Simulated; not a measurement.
# Sm2Cd4, PBE +U: a self-consistent calculation at fixed positions

Program: an electronic-structure code (development build), plane waves with its own PAW datasets. The cell matches entry 1524583 of the Crystallography Open Database, at 0.987 times its volume per atom.

## Input

Lengths are in Å, energies in eV and positions fractional. Keys for the starting density, mixing and convergence are left out.

```yaml
crystal:
  lattice:
    - [9.91332201, 0.0, 0.0]
    - [-2.4783305, 4.29259386, 0.0]
    - [0.0, 0.0, 3.44248519]
  atoms:
    - { symbol: Sm, position: [0.0, 0.0, 0.0] }
    - { symbol: Sm, position: [0.5, 0.0, 0.0] }
    - { symbol: Cd, position: [0.16665, 0.6667, 0.43] }
    - { symbol: Cd, position: [0.66665, 0.6667, 0.43] }
    - { symbol: Cd, position: [0.33335, 0.3333, 0.57] }
    - { symbol: Cd, position: [0.83335, 0.3333, 0.57] }
kpoints:
  mp_grid: { grid: [2, 4, 5], shift: [0.0, 0.0, 0.5] }
magnetization:
  spin_polarized: true
scf:
  occupations: { method: methfessel_paxton, width: 0.0995 }
hamiltonian:
  pseudopotentials: { kind: paw }
  xc: pbe
  hubbard:
    projectors: all-electron-ortho-atomic
    sites: [{ species: Sm, l: f, u_eff: 3.6 }]
basis:
  ecutwfc: 420
```

## Result

- Free energy: -49507.3621 eV per cell, -8251.2270 eV per atom (its zero depends on the PAW datasets)
- Energy extrapolated to zero smearing: -49507.3615 eV per cell
- Valence electrons: 112
- k-points at the start of the run: 22 (the crystal's symmetry wasn't imposed)
- Spin: collinear
- Total spin moment of the cell: about 0.0 μB

Electrons near each atom are the smooth valence density's integral over a sphere (radii in Å: Sm 1.40, Cd 1.40). The spheres may overlap, only waves up to 11 Å⁻¹ are summed, and the values aren't ionic charges. The spin moments are the program's own, from other spheres that don't overlap.

| Atom | Electrons | Spin moment, μB |
|---|---|---|
| Sm 1 | 13.86 | -5.91 |
| Sm 2 | 13.86 | 5.91 |
| Cd 3 | 18.83 | 0.00 |
| Cd 4 | 18.83 | 0.00 |
| Cd 5 | 18.83 | 0.00 |
| Cd 6 | 18.83 | 0.00 |

Long-wave Fourier components of the smooth valence density, as its integral over the cell times exp(-iG·r), in electrons:

| h k l | d, Å | Re | Im |
|---|---|---|---|
| 2 0 0 | 4.293 | -9.48 | 0.00 |
| 2 -1 0 | 4.293 | -9.52 | 0.00 |
| 0 1 0 | 4.293 | -9.48 | 0.00 |
| 0 0 1 | 3.442 | -33.2 | 0.00 |
| 2 0 1 | 2.686 | 19.9 | 0.00 |
| 2 0 -1 | 2.686 | 56.4 | 0.00 |
| 2 -1 1 | 2.686 | 56.5 | 0.00 |
| 2 -1 -1 | 2.686 | 19.9 | 0.00 |
| 0 1 1 | 2.686 | 56.5 | 0.00 |
| 0 1 -1 | 2.686 | 19.9 | 0.00 |
| 4 -1 0 | 2.478 | 60.4 | 0.00 |
| 2 1 0 | 2.478 | 60.4 | 0.00 |
| 2 -2 0 | 2.478 | 60.4 | 0.00 |
| 4 0 0 | 2.146 | -8.13 | 0.00 |

This state isn't known to be the ground state. An open f shell has many self-consistent states, and a run often ends in a higher one.
